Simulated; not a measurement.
# Sb4Cl4Hg6, r2SCAN: a self-consistent calculation at fixed positions

Program: an electronic-structure code (development build), plane waves with its own PAW datasets. The cell is a known structure type with other elements put in, at an estimated volume, with no exact symmetry. It was generated, and needn't be a real material.

## Input

Lengths are in Å, energies in eV and positions fractional. Keys for the starting density, mixing and convergence are left out.

```yaml
crystal:
  lattice:
    - [-4.53225473, 4.08608159, 4.5477966]
    - [4.56314947, -4.37384686, 4.8664566]
    - [4.6308119, 4.47240402, -4.83556286]
  atoms:
    - { symbol: Sb, position: [0.56196, 0.538636, 0.548156] }
    - { symbol: Sb, position: [0.508811, 0.990867, 0.97505] }
    - { symbol: Sb, position: [0.949661, 0.486274, 0.996177] }
    - { symbol: Sb, position: [0.997934, 0.972427, 0.504822] }
    - { symbol: Cl, position: [0.063226, 0.021993, 0.043719] }
    - { symbol: Cl, position: [0.500185, 0.982329, 0.433177] }
    - { symbol: Cl, position: [0.454317, 0.523931, 0.017704] }
    - { symbol: Cl, position: [0.991062, 0.476599, 0.486997] }
    - { symbol: Hg, position: [0.273533, 0.561771, 0.293868] }
    - { symbol: Hg, position: [0.760116, 0.976783, 0.19914] }
    - { symbol: Hg, position: [0.28775, 0.249619, 0.53848] }
    - { symbol: Hg, position: [0.157234, 0.719844, 0.920402] }
    - { symbol: Hg, position: [0.525334, 0.269323, 0.258909] }
    - { symbol: Hg, position: [0.933299, 0.179576, 0.723478] }
kpoints:
  mp_grid: { grid: [3, 3, 3], shift: [0.0, 0.0, 0.5] }
magnetization:
  spin_polarized: false
scf:
  occupations: { method: fermi_dirac }
  lower_state_search: "off"
hamiltonian:
  pseudopotentials: { kind: paw }
  xc: r2scan
basis:
  ecutwfc: 500
```

## Result

- Free energy: -113291.6422 eV per cell, -8092.2602 eV per atom (its zero depends on the PAW datasets)
- Energy extrapolated to zero smearing: -113291.4973 eV per cell
- Valence electrons: 208
- k-points at the start of the run: 14
- Spin: not polarised

Electrons near each atom are the smooth valence density's integral over a sphere (radii in Å: Sb 1.40, Cl 1.28, Hg 1.40). The spheres may overlap, only waves up to 11 Å⁻¹ are summed, and the values aren't ionic charges.

| Atom | Electrons |
|---|---|
| Sb 1 | 13.41 |
| Sb 2 | 13.80 |
| Sb 3 | 13.38 |
| Sb 4 | 13.60 |
| Cl 5 | 6.22 |
| Cl 6 | 6.23 |
| Cl 7 | 6.17 |
| Cl 8 | 6.19 |
| Hg 9 | 18.89 |
| Hg 10 | 19.21 |
| Hg 11 | 18.72 |
| Hg 12 | 18.69 |
| Hg 13 | 18.85 |
| Hg 14 | 18.90 |

Long-wave Fourier components of the smooth valence density, as its integral over the cell times exp(-iG·r), in electrons:

| h k l | d, Å | Re | Im |
|---|---|---|---|
| 0 1 0 | 6.597 | 3.46 | -20.0 |
| 1 0 -1 | 6.546 | 4.70 | -26.7 |
| 0 1 -1 | 6.535 | 3.29 | 27.5 |
| 0 0 1 | 6.330 | -4.15 | -20.0 |
| 1 -1 0 | 6.189 | -0.47 | 20.2 |
| 1 0 0 | 6.129 | 2.85 | -15.7 |
| 1 1 -1 | 4.699 | -51.9 | 3.38 |
| 1 -1 -1 | 4.596 | -53.8 | -1.22 |
| 1 -1 1 | 4.272 | -47.6 | -0.24 |
| 1 1 -2 | 3.852 | -15.7 | -29.5 |
| 0 2 -1 | 3.840 | -4.41 | 27.9 |
| 1 0 -2 | 3.780 | -14.9 | -20.9 |
| 1 -2 0 | 3.739 | 15.9 | 33.7 |
| 0 1 1 | 3.715 | 5.97 | 27.0 |

This state isn't known to be the ground state.
